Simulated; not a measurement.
# Ga9N8, r2SCAN: a self-consistent calculation at fixed positions

Program: an electronic-structure code (development build), plane waves with its own PAW datasets. The cell is a slab in vacuum. It was generated, and needn't be a real material.

## Input

Lengths are in Å, energies in eV and positions fractional. Keys for the starting density, mixing and convergence are left out.

```yaml
crystal:
  lattice:
    - [9.74901583, 0.0, 0.0]
    - [-4.87450792, 8.44289537, 0.0]
    - [0.0, 0.0, 12.0]
  atoms:
    - { symbol: Ga, position: [0.0, 0.0, 0.5], spin: 0.3333 }
    - { symbol: Ga, position: [0.0, 0.333333333, 0.5] }
    - { symbol: Ga, position: [0.0, 0.666666667, 0.5] }
    - { symbol: Ga, position: [0.333333333, 0.0, 0.5] }
    - { symbol: Ga, position: [0.333333333, 0.333333333, 0.5] }
    - { symbol: Ga, position: [0.333333333, 0.666666667, 0.5] }
    - { symbol: Ga, position: [0.666666667, 0.0, 0.5], spin: 0.3333 }
    - { symbol: Ga, position: [0.666666667, 0.333333333, 0.5] }
    - { symbol: Ga, position: [0.666666667, 0.666666667, 0.5], spin: 0.3333 }
    - { symbol: "N", position: [0.111111111, 0.222222222, 0.5] }
    - { symbol: "N", position: [0.111111111, 0.555555556, 0.5] }
    - { symbol: "N", position: [0.111111111, 0.888888889, 0.5] }
    - { symbol: "N", position: [0.444444444, 0.222222222, 0.5] }
    - { symbol: "N", position: [0.444444444, 0.555555556, 0.5] }
    - { symbol: "N", position: [0.444444444, 0.888888889, 0.5] }
    - { symbol: "N", position: [0.777777778, 0.222222222, 0.5] }
    - { symbol: "N", position: [0.777777778, 0.555555556, 0.5] }
kpoints:
  mp_grid: { grid: [2, 2, 1], shift: [0.0, 0.0, 0.0] }
magnetization:
  spin_polarized: true
scf:
  occupations: { method: fermi_dirac, width: 0.0207 }
hamiltonian:
  pseudopotentials: { kind: paw }
  xc: r2scan
basis:
  ecutwfc: 500
```

## Result

- Free energy: -37190.8695 eV per cell, -2187.6982 eV per atom (its zero depends on the PAW datasets)
- Energy extrapolated to zero smearing: -37190.8645 eV per cell
- Valence electrons: 157
- k-points at the start of the run: 2
- Spin: collinear
- Total spin moment of the cell: about 0.5 μB

Electrons near each atom are the smooth valence density's integral over a sphere (radii in Å: Ga 1.40, N 1.02). The spheres may overlap, only waves up to 11 Å⁻¹ are summed, and the values aren't ionic charges. The spin moments are the program's own, from other spheres that don't overlap.

| Atom | Electrons | Spin moment, μB |
|---|---|---|
| Ga 1 | 12.36 | 0.02 |
| Ga 2 | 12.77 | 0.00 |
| Ga 3 | 12.77 | 0.00 |
| Ga 4 | 12.77 | 0.00 |
| Ga 5 | 12.77 | 0.00 |
| Ga 6 | 12.77 | 0.00 |
| Ga 7 | 12.36 | 0.02 |
| Ga 8 | 12.77 | 0.00 |
| Ga 9 | 12.36 | 0.02 |
| N 10 | 4.97 | 0.01 |
| N 11 | 4.98 | 0.00 |
| N 12 | 4.97 | 0.01 |
| N 13 | 4.98 | 0.00 |
| N 14 | 4.97 | 0.01 |
| N 15 | 4.97 | 0.01 |
| N 16 | 4.97 | 0.01 |
| N 17 | 4.97 | 0.01 |

Long-wave Fourier components of the smooth valence density, as its integral over the cell times exp(-iG·r), in electrons:

| h k l | d, Å | Re | Im |
|---|---|---|---|
| 0 0 1 | 12.000 | -153 | 0.00 |
| 1 0 0 | 8.443 | -0.84 | -4.73 |
| 1 -1 0 | 8.443 | -3.68 | -3.10 |
| 0 1 0 | 8.443 | -3.68 | -3.10 |
| 1 0 1 | 6.905 | 0.81 | 4.61 |
| 1 0 -1 | 6.905 | 0.81 | 4.61 |
| 1 -1 1 | 6.905 | 3.59 | 3.01 |
| 1 -1 -1 | 6.905 | 3.59 | 3.01 |
| 0 1 1 | 6.905 | 3.59 | 3.01 |
| 0 1 -1 | 6.905 | 3.59 | 3.01 |
| 0 0 2 | 6.000 | 141 | 0.00 |
| 0 1 2 | 4.891 | -3.31 | -2.77 |
| 0 1 -2 | 4.891 | -3.31 | -2.77 |
| 1 0 2 | 4.891 | -0.74 | -4.25 |

This state isn't known to be the ground state.
